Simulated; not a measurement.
# Si4Pt4Hf4, PBEsol: a self-consistent calculation at fixed positions

Program: an electronic-structure code (development build), plane waves with its own PAW datasets. The cell is a crystal's, with a point defect. It was generated, and needn't be a real material.

## Input

Lengths are in Å, energies in eV and positions fractional. Keys for the starting density, mixing and convergence are left out.

```yaml
crystal:
  lattice:
    - [6.420763, -0.111961, 0.221091]
    - [-0.066383, 3.979241, 0.119871]
    - [0.253399, 0.231715, 7.531385]
  atoms:
    - { symbol: Si, position: [0.743637, 0.243903, 0.608691] }
    - { symbol: Si, position: [0.711538, 0.731504, 0.115162] }
    - { symbol: Si, position: [0.260949, 0.246588, 0.901147] }
    - { symbol: Si, position: [0.256021, 0.726715, 0.354372] }
    - { symbol: Pt, position: [0.045968, 0.273215, 0.194845] }
    - { symbol: Hf, position: [0.476595, 0.752412, 0.656547] }
    - { symbol: Hf, position: [0.557242, 0.279018, 0.314759] }
    - { symbol: Hf, position: [0.983078, 0.73725, 0.819316] }
    - { symbol: Pt, position: [0.1451, 0.202096, 0.555307] }
    - { symbol: Pt, position: [0.374336, 0.739449, 0.103437] }
    - { symbol: Hf, position: [0.645648, 0.255185, 0.920125] }
    - { symbol: Pt, position: [0.844152, 0.709438, 0.460304] }
kpoints:
  mp_grid: { grid: [3, 5, 3], shift: [0.0, 0.0, 0.5] }
magnetization:
  spin_polarized: false
scf:
  occupations: { method: fermi_dirac }
  lower_state_search: "off"
hamiltonian:
  pseudopotentials: { kind: paw }
  xc: pbesol
basis:
  ecutwfc: 420
```

## Result

- Free energy: -114418.7841 eV per cell, -9534.8987 eV per atom (its zero depends on the PAW datasets)
- Energy extrapolated to zero smearing: -114418.6757 eV per cell
- Valence electrons: 192
- k-points at the start of the run: 23
- Spin: not polarised

Electrons near each atom are the smooth valence density's integral over a sphere (radii in Å: Si 1.40, Pt 1.40, Hf 1.40). The spheres may overlap, only waves up to 11 Å⁻¹ are summed, and the values aren't ionic charges.

| Atom | Electrons |
|---|---|
| Si 1 | 4.43 |
| Si 2 | 4.24 |
| Si 3 | 3.68 |
| Si 4 | 4.59 |
| Pt 5 | 16.92 |
| Hf 6 | 24.14 |
| Hf 7 | 24.32 |
| Hf 8 | 24.05 |
| Pt 9 | 17.15 |
| Pt 10 | 17.72 |
| Hf 11 | 24.61 |
| Pt 12 | 17.37 |

Long-wave Fourier components of the smooth valence density, as the integral over the cell of the density times exp(-iG·r), in electrons:

| h k l | d, Å | Re | Im |
|---|---|---|---|
| 0 0 1 | 7.507 | -3.76 | 6.67 |
| 1 0 0 | 6.407 | -14.7 | 10.7 |
| 1 0 1 | 5.050 | -7.39 | 12.3 |
| 1 0 -1 | 4.714 | 1.88 | -4.55 |
| 0 1 0 | 3.972 | -8.35 | 0.31 |
| 0 0 2 | 3.754 | -7.87 | 4.98 |
| 0 1 1 | 3.605 | -36.0 | -0.19 |
| 1 -1 0 | 3.433 | -7.37 | -14.3 |
| 0 1 -1 | 3.423 | 32.0 | -12.8 |
| 1 0 2 | 3.342 | -35.4 | 13.7 |
| 1 1 0 | 3.321 | 9.76 | 2.07 |
| 2 0 0 | 3.203 | 41.2 | -16.3 |
| 1 0 -2 | 3.145 | 37.0 | -2.82 |
| 1 -1 -1 | 3.142 | -31.6 | -4.54 |

This state isn't known to be the ground state.
